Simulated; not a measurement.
# Ta4Sn8, a composed functional: a self-consistent calculation at fixed positions

Program: an electronic-structure code (development build), plane waves with its own PAW datasets. The cell matches entry 1527604 of the Crystallography Open Database, at 0.989 times its volume per atom.

## Input

Lengths are in Å, energies in eV and positions fractional. Keys for the starting density, mixing and convergence are left out.

```yaml
crystal:
  lattice:
    - [0.0, 2.80364212, 9.55320627]
    - [4.88246204, 0.0, 9.55320627]
    - [4.88246204, 2.80364212, 0.0]
  atoms:
    - { symbol: Ta, position: [0.126, 0.126, 0.874] }
    - { symbol: Ta, position: [0.874, 0.874, 0.126] }
    - { symbol: Ta, position: [0.124, 0.124, 0.376] }
    - { symbol: Ta, position: [0.376, 0.376, 0.124] }
    - { symbol: Sn, position: [0.833, 0.167, 0.167] }
    - { symbol: Sn, position: [0.167, 0.833, 0.833] }
    - { symbol: Sn, position: [0.417, 0.083, 0.083] }
    - { symbol: Sn, position: [0.083, 0.417, 0.417] }
    - { symbol: Sn, position: [0.417, 0.417, 0.583] }
    - { symbol: Sn, position: [0.583, 0.583, 0.417] }
    - { symbol: Sn, position: [0.833, 0.833, 0.667] }
    - { symbol: Sn, position: [0.667, 0.667, 0.833] }
kpoints:
  mp_grid: { grid: [4, 4, 4], shift: [0.0, 0.5, 0.5] }
magnetization:
  spin_polarized: false
scf:
  occupations: { method: gaussian, width: 0.0132 }
  lower_state_search: "off"
hamiltonian:
  pseudopotentials: { kind: paw }
  xc: { exchange: pbe, correlation: lda }
basis:
  ecutwfc: 420
```

## Result

- Free energy: -88714.4753 eV per cell, -7392.8729 eV per atom (its zero depends on the PAW datasets)
- Energy extrapolated to zero smearing: -88714.4745 eV per cell
- Valence electrons: 164
- k-points at the start of the run: 15
- Spin: not polarised

Electrons near each atom are the smooth valence density's integral over a sphere (radii in Å: Ta 1.40, Sn 1.40). The spheres may overlap, only waves up to 11 Å⁻¹ are summed, and the values aren't ionic charges.

| Atom | Electrons |
|---|---|
| Ta 1 | 11.35 |
| Ta 2 | 11.35 |
| Ta 3 | 11.35 |
| Ta 4 | 11.35 |
| Sn 5 | 12.41 |
| Sn 6 | 12.41 |
| Sn 7 | 12.41 |
| Sn 8 | 12.41 |
| Sn 9 | 12.41 |
| Sn 10 | 12.41 |
| Sn 11 | 12.41 |
| Sn 12 | 12.41 |

Long-wave Fourier components of the smooth valence density, as its integral over the cell times exp(-iG·r), in electrons:

| h k l | d, Å | Re | Im |
|---|---|---|---|
| 2 2 0 | 4.777 | -16.8 | 0.00 |
| 0 0 1 | 4.712 | 5.56 | -5.56 |
| 0 1 0 | 4.712 | 5.56 | -5.56 |
| 1 0 0 | 4.712 | 5.56 | -5.56 |
| 1 1 1 | 4.712 | 5.56 | 5.56 |
| 1 0 -1 | 4.348 | -0.43 | 0.00 |
| 1 2 1 | 4.348 | -0.43 | 0.00 |
| 1 1 -1 | 3.865 | -2.58 | 2.58 |
| 1 2 0 | 3.865 | -2.58 | -2.58 |
| 2 1 0 | 3.865 | -2.58 | -2.58 |
| 2 2 1 | 3.865 | -2.58 | 2.58 |
| 2 2 -1 | 3.005 | 13.3 | 13.3 |
| 2 3 0 | 3.005 | 13.3 | -13.3 |
| 3 2 0 | 3.005 | 13.3 | -13.3 |

This state isn't known to be the ground state.
